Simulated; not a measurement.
# S2LuRb, LDA with spin-orbit coupling: a self-consistent calculation at fixed positions

Program: an electronic-structure code (development build), plane waves with its own PAW datasets. The cell is a known structure type with other elements put in, then strained and with its atoms displaced. It was generated, and needn't be a real material.

## Input

Lengths are in Å, energies in eV and positions fractional. Keys for the starting density, mixing and convergence are left out.

```yaml
crystal:
  lattice:
    - [3.885944, 0.003316, 0.027062]
    - [-1.940101, 3.560712, -0.082706]
    - [0.049671, -2.527167, 7.502771]
  atoms:
    - { symbol: S, position: [0.226856, 0.495309, 0.721073] }
    - { symbol: S, position: [0.748865, 0.506648, 0.298969] }
    - { symbol: Lu, position: [0.529897, 0.012088, 0.518538] }
    - { symbol: Rb, position: [0.038797, 0.07544, 0.991969] }
kpoints:
  mp_grid: { grid: [5, 5, 3], shift: [0.5, 0.0, 0.5] }
magnetization:
  noncollinear: true
  spin_orbit: true
scf:
  occupations: { method: fermi_dirac }
hamiltonian:
  pseudopotentials: { kind: paw_fr }
  xc: lda
basis:
  ecutwfc: 420
```

## Result

- Free energy: -19426.7441 eV per cell, -4856.6860 eV per atom (its zero depends on the PAW datasets)
- Energy extrapolated to zero smearing: -19426.7441 eV per cell
- Valence electrons: 46
- k-points at the start of the run: 38
- Spin: spinor wavefunctions, with every site's spin moment under 0.01 μB

Electrons near each atom are the smooth valence density's integral over a sphere (radii in Å: S 1.32, Lu 1.40, Rb 1.40). The spheres may overlap, only waves up to 11 Å⁻¹ are summed, and the values aren't ionic charges.

| Atom | Electrons |
|---|---|
| S 1 | 5.37 |
| S 2 | 5.29 |
| Lu 3 | 22.78 |
| Rb 4 | 7.52 |

Long-wave Fourier components of the smooth valence density, as its integral over the cell times exp(-iG·r), in electrons:

| h k l | d, Å | Re | Im |
|---|---|---|---|
| 0 0 1 | 7.452 | -17.8 | 3.19 |
| 0 0 2 | 3.726 | 17.4 | -3.06 |
| 0 1 -1 | 3.538 | -12.8 | -3.18 |
| 1 0 0 | 3.371 | -12.8 | 2.27 |
| 0 1 0 | 3.354 | 16.0 | -3.52 |
| 1 -1 0 | 3.353 | -13.6 | 3.13 |
| 1 -1 1 | 3.289 | 16.1 | -2.92 |
| 1 0 -1 | 3.271 | 16.4 | -3.49 |
| 0 1 -2 | 3.058 | 25.7 | 0.99 |
| 1 0 1 | 2.905 | 24.7 | -5.74 |
| 1 -1 -1 | 2.870 | 25.3 | 1.50 |
| 1 -1 2 | 2.752 | -9.58 | 6.63 |
| 0 1 1 | 2.733 | -11.3 | 1.50 |
| 1 0 -2 | 2.722 | -11.0 | -1.56 |

This state isn't known to be the ground state.
